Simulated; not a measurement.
# F6CdTi, PBE +U: a self-consistent calculation at fixed positions

Program: an electronic-structure code (development build), plane waves with its own PAW datasets. The cell is strained, with displaced atoms. It was generated, and needn't be a real material.

## Input

Lengths are in Å, energies in eV and positions fractional. Keys for the starting density, mixing and convergence are left out.

```yaml
crystal:
  lattice:
    - [5.47274, -0.01754, 0.06687]
    - [-2.75156, 4.757406, -0.031309]
    - [-2.682423, 1.593815, 4.56125]
  atoms:
    - { symbol: F, position: [0.451815, 0.987219, 0.208711] }
    - { symbol: F, position: [0.00187, 0.218653, 0.180167] }
    - { symbol: F, position: [0.746457, 0.626884, 0.190721] }
    - { symbol: F, position: [0.613918, 0.049873, 0.786866] }
    - { symbol: F, position: [0.961811, 0.809003, 0.826242] }
    - { symbol: F, position: [0.217738, 0.36794, 0.8129] }
    - { symbol: Cd, position: [0.022405, 0.024111, 0.018646] }
    - { symbol: Ti, position: [0.514442, 0.501521, 0.487449] }
kpoints:
  mp_grid: { grid: [4, 4, 4], shift: [0.5, 0.0, 0.0] }
magnetization:
  spin_polarized: true
scf:
  occupations: { method: fermi_dirac }
hamiltonian:
  pseudopotentials: { kind: paw }
  xc: pbe
  hubbard: { projectors: atomic, sites: [{ species: Ti, l: d, u_eff: 1.88 }] }
basis:
  ecutwfc: 420
```

## Result

- Free energy: -15596.7488 eV per cell, -1949.5936 eV per atom (its zero depends on the PAW datasets)
- Energy extrapolated to zero smearing: -15596.7062 eV per cell
- Valence electrons: 74
- k-points at the start of the run: 32
- Spin: collinear
- Total spin moment of the cell: about 0.3 μB

Electrons near each atom are the smooth valence density's integral over a sphere (radii in Å: F 0.96, Cd 1.40, Ti 1.40). The spheres may overlap, only waves up to 11 Å⁻¹ are summed, and the values aren't ionic charges. The spin moments are the program's own, from other spheres that don't overlap.

| Atom | Electrons | Spin moment, μB |
|---|---|---|
| F 1 | 6.64 | -0.06 |
| F 2 | 6.77 | -0.12 |
| F 3 | 6.68 | -0.08 |
| F 4 | 6.68 | -0.06 |
| F 5 | 6.78 | -0.11 |
| F 6 | 6.81 | -0.11 |
| Cd 7 | 20.73 | -0.25 |
| Ti 8 | 10.00 | 0.91 |

Eigenvalues of the Hubbard occupation matrices (spin up; spin down):

- Ti 8 3d: 0.10 0.14 0.21 0.36 0.98; 0.06 0.07 0.09 0.17 0.25

Long-wave Fourier components of the smooth valence density, as the integral over the cell of the density times exp(-iG·r), in electrons:

| h k l | d, Å | Re | Im |
|---|---|---|---|
| 0 0 1 | 4.593 | 20.8 | -2.74 |
| 1 0 0 | 4.503 | 9.91 | 2.39 |
| 0 1 0 | 4.488 | 14.4 | -4.23 |
| 1 -1 -1 | 4.465 | 12.1 | 2.85 |
| 1 -1 0 | 3.952 | 24.7 | 2.29 |
| 0 1 1 | 3.912 | 24.3 | -3.01 |
| 1 0 -1 | 3.858 | 22.3 | -2.97 |
| 1 0 1 | 2.814 | 25.5 | -0.66 |
| 0 1 -1 | 2.787 | 20.4 | -2.05 |
| 1 -1 -2 | 2.762 | 19.5 | -2.11 |
| 1 -2 -1 | 2.748 | 4.00 | -0.83 |
| 2 -1 -1 | 2.736 | 5.64 | -2.50 |
| 1 1 0 | 2.732 | 4.65 | -2.80 |
| 1 -1 1 | 2.406 | 5.23 | 0.47 |

This state isn't known to be the ground state.
